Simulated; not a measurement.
# Au2La2Mg4, PBE: a self-consistent calculation at fixed positions

Program: an electronic-structure code (development build), plane waves with its own PAW datasets. The cell is strained, with displaced atoms. It was generated, and needn't be a real material.

## Input

Lengths are in Å, energies in eV and positions fractional. Keys for the starting density, mixing and convergence are left out.

```yaml
crystal:
  lattice:
    - [4.409231, 0.014927, 0.028139]
    - [2.187085, -5.248884, 0.064271]
    - [-0.050408, 0.076575, -8.013127]
  atoms:
    - { symbol: Au, position: [0.772413, 0.454574, 0.778844] }
    - { symbol: Au, position: [0.189971, 0.534552, 0.246169] }
    - { symbol: La, position: [0.028658, 0.843238, 0.783163] }
    - { symbol: La, position: [0.920143, 0.15315, 0.253162] }
    - { symbol: Mg, position: [0.288958, 0.263594, 0.942028] }
    - { symbol: Mg, position: [0.549181, 0.741399, 0.431361] }
    - { symbol: Mg, position: [0.652411, 0.698264, 0.045316] }
    - { symbol: Mg, position: [0.350683, 0.306093, 0.55941] }
kpoints:
  mp_grid: { grid: [5, 4, 3], shift: [0.5, 0.0, 0.0] }
magnetization:
  spin_polarized: false
scf:
  occupations: { method: cold, width: 0.0275 }
  lower_state_search: "off"
hamiltonian:
  pseudopotentials: { kind: paw }
  xc: pbe
basis:
  ecutwfc: 420
```

## Result

- Free energy: -46496.8046 eV per cell, -5812.1006 eV per atom (its zero depends on the PAW datasets)
- Energy extrapolated to zero smearing: -46496.8042 eV per cell
- Valence electrons: 100
- k-points at the start of the run: 31
- Spin: not polarised

Electrons near each atom are the smooth valence density's integral over a sphere (radii in Å: Au 1.40, La 1.40, Mg 1.40). The spheres may overlap, only waves up to 11 Å⁻¹ are summed, and the values aren't ionic charges.

| Atom | Electrons |
|---|---|
| Au 1 | 18.04 |
| Au 2 | 17.98 |
| La 3 | 8.28 |
| La 4 | 8.27 |
| Mg 5 | 9.18 |
| Mg 6 | 8.98 |
| Mg 7 | 9.22 |
| Mg 8 | 8.98 |

Long-wave Fourier components of the smooth valence density, as its integral over the cell times exp(-iG·r), in electrons:

| h k l | d, Å | Re | Im |
|---|---|---|---|
| 0 0 1 | 8.011 | 5.89 | -0.28 |
| 0 1 0 | 5.255 | -29.6 | -0.87 |
| 0 1 -1 | 4.434 | -10.4 | 0.21 |
| 0 1 1 | 4.356 | 5.65 | 0.05 |
| 1 0 0 | 4.076 | -0.38 | -2.59 |
| 1 1 0 | 4.056 | -9.56 | -3.35 |
| 0 0 2 | 4.006 | -15.4 | 8.75 |
| 1 1 -1 | 3.647 | -17.0 | -4.99 |
| 1 0 -1 | 3.639 | 21.0 | 5.27 |
| 1 0 1 | 3.626 | -8.27 | 3.95 |
| 1 1 1 | 3.591 | 7.86 | -3.26 |
| 0 1 -2 | 3.216 | 15.6 | 1.28 |
| 0 1 2 | 3.157 | 12.2 | 0.64 |
| 1 1 -2 | 2.878 | -25.7 | -5.55 |

This state isn't known to be the ground state.
